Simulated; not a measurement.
# Au4Cl4Hg6, PBE: a self-consistent calculation at fixed positions

Program: an electronic-structure code (development build), plane waves with its own PAW datasets. The cell is a known structure type with other elements put in, at an estimated volume. It was generated, and needn't be a real material.

## Input

Lengths are in Å, energies in eV and positions fractional. Keys for the starting density, mixing and convergence are left out.

```yaml
crystal:
  lattice:
    - [-4.426717, 4.426717, 4.426717]
    - [4.426717, -4.426717, 4.426717]
    - [4.426717, 4.426717, -4.426717]
  atoms:
    - { symbol: Au, position: [0.548, 0.548, 0.548] }
    - { symbol: Au, position: [0.5, 0.0, 0.952] }
    - { symbol: Au, position: [0.952, 0.5, 0.0] }
    - { symbol: Au, position: [0.0, 0.952, 0.5] }
    - { symbol: Cl, position: [0.028, 0.028, 0.028] }
    - { symbol: Cl, position: [0.5, 0.0, 0.472] }
    - { symbol: Cl, position: [0.472, 0.5, 0.0] }
    - { symbol: Cl, position: [0.0, 0.472, 0.5] }
    - { symbol: Hg, position: [0.25, 0.555, 0.305] }
    - { symbol: Hg, position: [0.75, 0.945, 0.195] }
    - { symbol: Hg, position: [0.305, 0.25, 0.555] }
    - { symbol: Hg, position: [0.195, 0.75, 0.945] }
    - { symbol: Hg, position: [0.555, 0.305, 0.25] }
    - { symbol: Hg, position: [0.945, 0.195, 0.75] }
kpoints:
  mp_grid: { grid: [3, 3, 3], shift: [0.5, 0.5, 0.5] }
magnetization:
  spin_polarized: false
scf:
  occupations: { method: fermi_dirac }
  lower_state_search: "off"
hamiltonian:
  pseudopotentials: { kind: paw }
  xc: pbe
basis:
  ecutwfc: 420
```

## Result

- Free energy: -139791.3640 eV per cell, -9985.0974 eV per atom (its zero depends on the PAW datasets)
- Energy extrapolated to zero smearing: -139791.2553 eV per cell
- Valence electrons: 224
- k-points at the start of the run: 4
- Spin: not polarised

Electrons near each atom are the smooth valence density's integral over a sphere (radii in Å: Au 1.40, Cl 1.28, Hg 1.40). The spheres may overlap, only waves up to 11 Å⁻¹ are summed, and the values aren't ionic charges.

| Atom | Electrons |
|---|---|
| Au 1 | 18.05 |
| Au 2 | 18.05 |
| Au 3 | 18.05 |
| Au 4 | 18.05 |
| Cl 5 | 6.15 |
| Cl 6 | 6.15 |
| Cl 7 | 6.15 |
| Cl 8 | 6.15 |
| Hg 9 | 18.75 |
| Hg 10 | 18.75 |
| Hg 11 | 18.75 |
| Hg 12 | 18.75 |
| Hg 13 | 18.75 |
| Hg 14 | 18.75 |

Long-wave Fourier components of the smooth valence density, as its integral over the cell times exp(-iG·r), in electrons:

| h k l | d, Å | Re | Im |
|---|---|---|---|
| 0 0 1 | 6.260 | 0.00 | -13.5 |
| 0 1 0 | 6.260 | 0.00 | -13.5 |
| 0 1 -1 | 6.260 | 0.00 | 13.5 |
| 1 0 0 | 6.260 | 0.00 | -13.5 |
| 1 0 -1 | 6.260 | 0.00 | -13.5 |
| 1 -1 0 | 6.260 | 0.00 | 13.5 |
| 1 1 -1 | 4.427 | -61.4 | 0.00 |
| 1 -1 1 | 4.427 | -61.4 | 0.00 |
| 1 -1 -1 | 4.427 | -61.4 | 0.00 |
| 0 1 1 | 3.614 | 15.6 | 27.4 |
| 0 1 -2 | 3.614 | 15.6 | 27.4 |
| 1 0 1 | 3.614 | 15.6 | 27.4 |
| 1 0 -2 | 3.614 | -15.6 | -27.4 |
| 1 -2 0 | 3.614 | 15.6 | 27.4 |

This state isn't known to be the ground state.
